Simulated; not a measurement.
# C4Dy2, r2SCANh: a self-consistent calculation at fixed positions

Program: an electronic-structure code (development build), plane waves with its own PAW datasets. The cell is a known structure type with other elements put in, at an estimated volume. It was generated, and needn't be a real material.

## Input

Lengths are in Å, energies in eV and positions fractional. Keys for the starting density, mixing and convergence are left out.

```yaml
crystal:
  lattice:
    - [0.0, 3.437074, 3.437074]
    - [3.437074, 0.0, 3.437074]
    - [3.437074, 3.437074, 0.0]
  atoms:
    - { symbol: C, position: [0.625, 0.625, 0.625] }
    - { symbol: C, position: [0.125, 0.625, 0.625] }
    - { symbol: C, position: [0.625, 0.625, 0.125] }
    - { symbol: C, position: [0.625, 0.125, 0.625] }
    - { symbol: Dy, position: [0.0, 0.0, 0.0], spin: 5.0 }
    - { symbol: Dy, position: [0.25, 0.25, 0.25], spin: 5.0 }
kpoints:
  mp_grid: { grid: [5, 5, 5], shift: [0, 0, 0] }
magnetization:
  spin_polarized: true
scf:
  occupations: { method: cold, width: 0.2457 }
hamiltonian:
  pseudopotentials: { kind: paw }
  xc: r2scanh
basis:
  ecutwfc: 500
```

## Result

- Free energy: -22227.7854 eV per cell, -3704.6309 eV per atom (its zero depends on the PAW datasets)
- Energy extrapolated to zero smearing: -22227.7916 eV per cell
- Valence electrons: 56
- k-points at the start of the run: 10
- Spin: collinear
- Total spin moment of the cell: about 9.9 μB

Electrons near each atom are the smooth valence density's integral over a sphere (radii in Å: C 1.06, Dy 1.40). The spheres may overlap, only waves up to 11 Å⁻¹ are summed, and the values aren't ionic charges. The spin moments are the program's own, from other spheres that don't overlap.

| Atom | Electrons | Spin moment, μB |
|---|---|---|
| C 1 | 3.25 | -0.02 |
| C 2 | 3.26 | -0.04 |
| C 3 | 3.25 | -0.02 |
| C 4 | 3.26 | -0.04 |
| Dy 5 | 17.79 | 4.98 |
| Dy 6 | 17.79 | 4.98 |

Long-wave Fourier components of the smooth valence density, as its integral over the cell times exp(-iG·r), in electrons:

| h k l | d, Å | Re | Im |
|---|---|---|---|
| 0 0 1 | 3.969 | 10.7 | -10.7 |
| 0 1 0 | 3.969 | 10.7 | -10.7 |
| 1 0 0 | 3.969 | 10.7 | -10.7 |
| 1 1 1 | 3.969 | 10.7 | 10.7 |
| 0 1 -1 | 2.430 | 20.7 | 0.00 |
| 1 0 -1 | 2.430 | 20.7 | 0.00 |
| 1 1 2 | 2.430 | 20.7 | 0.00 |
| 1 -1 0 | 2.430 | 20.7 | 0.00 |
| 1 2 1 | 2.430 | 20.7 | 0.00 |
| 2 1 1 | 2.430 | 20.7 | 0.00 |
| 0 1 2 | 2.073 | 10.7 | 10.7 |
| 0 2 1 | 2.073 | 10.7 | 10.7 |
| 1 0 2 | 2.073 | 10.7 | 10.7 |
| 1 1 -1 | 2.073 | 10.7 | -10.7 |

This state isn't known to be the ground state. A hybrid can settle in a wrong state on a partly filled d or f shell, so these values are doubtful.
